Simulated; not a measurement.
# PaNa3F8, RPBE: a self-consistent calculation at fixed positions

Program: an electronic-structure code (development build), plane waves with its own PAW datasets. The cell is disordered. It was generated, and needn't be a real material.

## Input

Lengths are in Å, energies in eV and positions fractional. Keys for the starting density, mixing and convergence are left out.

```yaml
crystal:
  lattice:
    - [5.185316, -0.759677, 0.580138]
    - [0.006284, 6.006161, 0.261852]
    - [1.62009, -0.169263, 5.478]
  atoms:
    - { symbol: Pa, position: [0.862407, 0.72964, 0.320791] }
    - { symbol: Na, position: [0.929564, 0.202722, 0.007212] }
    - { symbol: Na, position: [0.253536, 0.890202, 0.617759] }
    - { symbol: Na, position: [0.752009, 0.219662, 0.574494] }
    - { symbol: F, position: [0.178133, 0.433383, 0.625201] }
    - { symbol: F, position: [0.78693, 0.778206, 0.90381] }
    - { symbol: F, position: [0.157437, 0.575136, 0.897837] }
    - { symbol: F, position: [0.198568, 0.120482, 0.237234] }
    - { symbol: F, position: [0.470794, 0.205781, 0.318347] }
    - { symbol: F, position: [0.427228, 0.473696, 0.31636] }
    - { symbol: F, position: [0.677043, 0.505588, 0.023255] }
    - { symbol: F, position: [0.89618, 0.56064, 0.724727] }
kpoints:
  mp_grid: { grid: [4, 3, 4], shift: [0.5, 0.5, 0.0] }
magnetization:
  spin_polarized: false
scf:
  occupations: { method: methfessel_paxton, width: 0.0575 }
  lower_state_search: "off"
hamiltonian:
  pseudopotentials: { kind: paw }
  xc: rpbe
basis:
  ecutwfc: 420
```

## Result

- Free energy: -24598.5594 eV per cell, -2049.8799 eV per atom (its zero depends on the PAW datasets)
- Energy extrapolated to zero smearing: -24598.5583 eV per cell
- Valence electrons: 96
- k-points at the start of the run: 24
- Spin: not polarised

Electrons near each atom are the smooth valence density's integral over a sphere (radii in Å: Pa 1.40, Na 1.40, F 0.96). The spheres may overlap, only waves up to 11 Å⁻¹ are summed, and the values aren't ionic charges.

| Atom | Electrons |
|---|---|
| Pa 1 | 9.58 |
| Na 2 | 8.38 |
| Na 3 | 8.37 |
| Na 4 | 8.30 |
| F 5 | 6.73 |
| F 6 | 6.76 |
| F 7 | 6.72 |
| F 8 | 6.68 |
| F 9 | 6.77 |
| F 10 | 6.68 |
| F 11 | 6.76 |
| F 12 | 6.81 |

Long-wave Fourier components of the smooth valence density, as its integral over the cell times exp(-iG·r), in electrons:

| h k l | d, Å | Re | Im |
|---|---|---|---|
| 0 1 0 | 5.939 | -14.4 | -3.53 |
| 0 0 1 | 5.252 | -2.10 | -0.27 |
| 1 0 0 | 4.800 | 12.2 | 4.22 |
| 1 0 1 | 4.546 | 6.75 | 24.4 |
| 0 1 1 | 4.084 | -15.7 | -2.47 |
| 1 -1 0 | 4.053 | 2.63 | -10.9 |
| 0 1 -1 | 3.800 | 4.70 | 11.2 |
| 1 -1 1 | 3.766 | 0.07 | -16.3 |
| 1 1 0 | 3.478 | -3.12 | 2.32 |
| 1 1 1 | 3.471 | -0.26 | -10.1 |
| 1 0 -1 | 3.003 | 10.3 | -3.73 |
| 0 2 0 | 2.969 | -3.22 | -9.98 |
| 1 -1 -1 | 2.843 | 16.1 | 26.0 |
| 1 0 2 | 2.818 | -0.90 | 8.03 |

This state isn't known to be the ground state.
